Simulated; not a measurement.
# CoW2B2, PBEsol with spin-orbit coupling: a self-consistent calculation at fixed positions

Program: an electronic-structure code (development build), plane waves with its own PAW datasets. The cell is strained, with displaced atoms. It was generated, and needn't be a real material.

## Input

Lengths are in Å, energies in eV and positions fractional. Keys for the starting density, mixing and convergence are left out.

```yaml
crystal:
  lattice:
    - [-0.034481, -0.007477, 3.138367]
    - [3.492674, -2.252667, 1.53616]
    - [3.518397, 2.23909, -1.612948]
  atoms:
    - { symbol: Co, position: [0.074184, 0.984683, 0.977533], spin: 3, spin_axis: [0.78685, 0.50075, -0.36072] }
    - { symbol: W, position: [0.471408, 0.680048, 0.709341], spin: 1, spin_axis: [0.78685, 0.50075, -0.36072] }
    - { symbol: W, position: [0.480389, 0.277582, 0.22426], spin: 1, spin_axis: [0.78685, 0.50075, -0.36072] }
    - { symbol: B, position: [0.764046, 0.766664, 0.302995] }
    - { symbol: B, position: [0.129045, 0.346553, 0.650006] }
kpoints:
  mp_grid: { grid: [7, 5, 5], shift: [0.0, 0.0, 0.0] }
magnetization:
  noncollinear: true
  spin_orbit: true
scf:
  occupations: { method: fermi_dirac }
hamiltonian:
  pseudopotentials: { kind: paw_fr }
  xc: pbesol
basis:
  ecutwfc: 420
```

## Result

- Free energy: -25959.9066 eV per cell, -5191.9813 eV per atom (its zero depends on the PAW datasets)
- Energy extrapolated to zero smearing: -25959.8657 eV per cell
- Valence electrons: 51
- k-points at the start of the run: 175
- Spin: spinor wavefunctions, with every site's spin moment under 0.01 μB

Electrons near each atom are the smooth valence density's integral over a sphere (radii in Å: Co 1.39, W 1.40, B 1.15). The spheres may overlap, only waves up to 11 Å⁻¹ are summed, and the values aren't ionic charges.

| Atom | Electrons |
|---|---|
| Co 1 | 18.12 |
| W 2 | 13.16 |
| W 3 | 13.11 |
| B 4 | 3.80 |
| B 5 | 3.49 |

Long-wave Fourier components of the smooth valence density, as its integral over the cell times exp(-iG·r), in electrons:

| h k l | d, Å | Re | Im |
|---|---|---|---|
| 0 1 0 | 3.784 | 7.56 | 0.93 |
| 0 0 1 | 3.771 | 11.3 | 1.52 |
| 0 1 1 | 3.505 | 1.23 | -3.04 |
| 1 0 -1 | 2.888 | 7.72 | -7.67 |
| 1 1 0 | 2.841 | 13.3 | -3.13 |
| 1 1 -1 | 2.577 | -0.79 | -6.77 |
| 1 0 0 | 2.565 | -0.74 | -6.76 |
| 0 1 -1 | 2.242 | 18.7 | -0.55 |
| 1 0 -2 | 2.092 | 16.1 | -9.00 |
| 1 -1 -1 | 2.090 | 15.6 | -7.85 |
| 0 2 1 | 2.075 | 13.9 | 5.61 |
| 0 1 2 | 2.069 | 11.0 | 5.43 |
| 1 2 0 | 2.061 | 15.4 | -0.04 |
| 1 1 1 | 2.050 | 16.8 | 1.43 |

This state isn't known to be the ground state.
